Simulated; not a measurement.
# Pr4Pb2Co10, PBE +U: a self-consistent calculation at fixed positions

Program: an electronic-structure code (development build), plane waves with its own PAW datasets. The cell is a known structure type with other elements put in, at an estimated volume. It was generated, and needn't be a real material.

## Input

Lengths are in Å, energies in eV and positions fractional. Keys for the starting density, mixing and convergence are left out.

```yaml
crystal:
  lattice:
    - [4.231937, 0.0, 0.0]
    - [2.115969, -7.884396, 0.0]
    - [0.0, 0.0, -8.650461]
  atoms:
    - { symbol: Pr, position: [0.79629, 0.40742, 0.75] }
    - { symbol: Pr, position: [0.20371, 0.59258, 0.25] }
    - { symbol: Pr, position: [0.0, 0.0, 0.0] }
    - { symbol: Pr, position: [0.0, 0.0, 0.5] }
    - { symbol: Pb, position: [0.44644, 0.10712, 0.75] }
    - { symbol: Pb, position: [0.55356, 0.89288, 0.25] }
    - { symbol: Co, position: [0.18528, 0.62944, 0.89095] }
    - { symbol: Co, position: [0.81472, 0.37056, 0.39095] }
    - { symbol: Co, position: [0.81472, 0.37056, 0.10905] }
    - { symbol: Co, position: [0.18528, 0.62944, 0.60905] }
    - { symbol: Co, position: [0.34219, 0.31562, 0.984] }
    - { symbol: Co, position: [0.65781, 0.68438, 0.484] }
    - { symbol: Co, position: [0.65781, 0.68438, 0.016] }
    - { symbol: Co, position: [0.34219, 0.31562, 0.516] }
    - { symbol: Co, position: [0.60777, 0.78446, 0.75] }
    - { symbol: Co, position: [0.39223, 0.21554, 0.25] }
kpoints:
  mp_grid: { grid: [5, 3, 2], shift: [0.5, 0.5, 0.0] }
magnetization:
  spin_polarized: false
scf:
  occupations: { method: methfessel_paxton, width: 0.0741 }
hamiltonian:
  pseudopotentials: { kind: paw }
  xc: pbe
  hubbard:
    projectors: atomic
    sites:
      - { species: Co, l: d, u_eff: 4.22 }
      - { species: Pr, l: f, u_eff: 5.2 }
basis:
  ecutwfc: 420
```

## Result

- Free energy: -102771.2198 eV per cell, -6423.2012 eV per atom (its zero depends on the PAW datasets)
- Energy extrapolated to zero smearing: -102771.2177 eV per cell
- Valence electrons: 250
- k-points at the start of the run: 16 (the crystal's symmetry wasn't imposed)
- Spin: not polarised

Electrons near each atom are the smooth valence density's integral over a sphere (radii in Å: Pr 1.40, Pb 1.40, Co 1.39). The spheres may overlap, only waves up to 11 Å⁻¹ are summed, and the values aren't ionic charges.

| Atom | Electrons |
|---|---|
| Pr 1 | 10.47 |
| Pr 2 | 10.47 |
| Pr 3 | 10.38 |
| Pr 4 | 10.38 |
| Pb 5 | 12.41 |
| Pb 6 | 12.41 |
| Co 7 | 16.67 |
| Co 8 | 16.67 |
| Co 9 | 16.67 |
| Co 10 | 16.67 |
| Co 11 | 16.77 |
| Co 12 | 16.77 |
| Co 13 | 16.77 |
| Co 14 | 16.77 |
| Co 15 | 16.67 |
| Co 16 | 16.67 |

Eigenvalues of the Hubbard occupation matrices (for one spin):

- Pr 1 4f: 0.01 0.01 0.01 0.01 0.01 0.02 0.99
- Pr 2 4f: 0.01 0.01 0.01 0.01 0.01 0.02 0.99
- Pr 3 4f: 0.01 0.01 0.01 0.01 0.01 0.01 0.99
- Pr 4 4f: 0.01 0.01 0.01 0.01 0.01 0.01 0.99
- Co 7 3d: 0.73 0.79 0.80 0.92 0.93
- Co 8 3d: 0.73 0.79 0.80 0.92 0.92
- Co 9 3d: 0.73 0.79 0.80 0.92 0.93
- Co 10 3d: 0.73 0.79 0.80 0.92 0.92
- Co 11 3d: 0.71 0.80 0.84 0.89 0.94
- Co 12 3d: 0.71 0.80 0.84 0.90 0.94
- Co 13 3d: 0.71 0.80 0.84 0.89 0.94
- Co 14 3d: 0.71 0.80 0.84 0.90 0.94
- Co 15 3d: 0.68 0.83 0.87 0.88 0.93
- Co 16 3d: 0.68 0.83 0.87 0.88 0.93

Long-wave Fourier components of the smooth valence density, as its integral over the cell times exp(-iG·r), in electrons:

| h k l | d, Å | Re | Im |
|---|---|---|---|
| 0 1 0 | 7.884 | -40.3 | 0.00 |
| 0 1 1 | 5.827 | -28.0 | 0.00 |
| 0 1 -1 | 5.827 | 28.0 | 0.00 |
| 0 0 2 | 4.325 | 19.5 | 0.00 |
| 1 1 0 | 4.087 | -29.2 | 0.00 |
| 1 0 0 | 4.087 | -29.2 | 0.00 |
| 0 2 0 | 3.942 | -42.0 | 0.00 |
| 0 1 2 | 3.792 | -23.1 | 0.00 |
| 0 1 -2 | 3.792 | -23.1 | 0.00 |
| 1 1 1 | 3.696 | -11.8 | 0.00 |
| 1 1 -1 | 3.696 | 11.7 | 0.00 |
| 1 0 1 | 3.696 | 11.8 | 0.00 |
| 1 0 -1 | 3.696 | -11.8 | 0.00 |
| 0 2 1 | 3.587 | 23.5 | 0.00 |

This state isn't known to be the ground state.
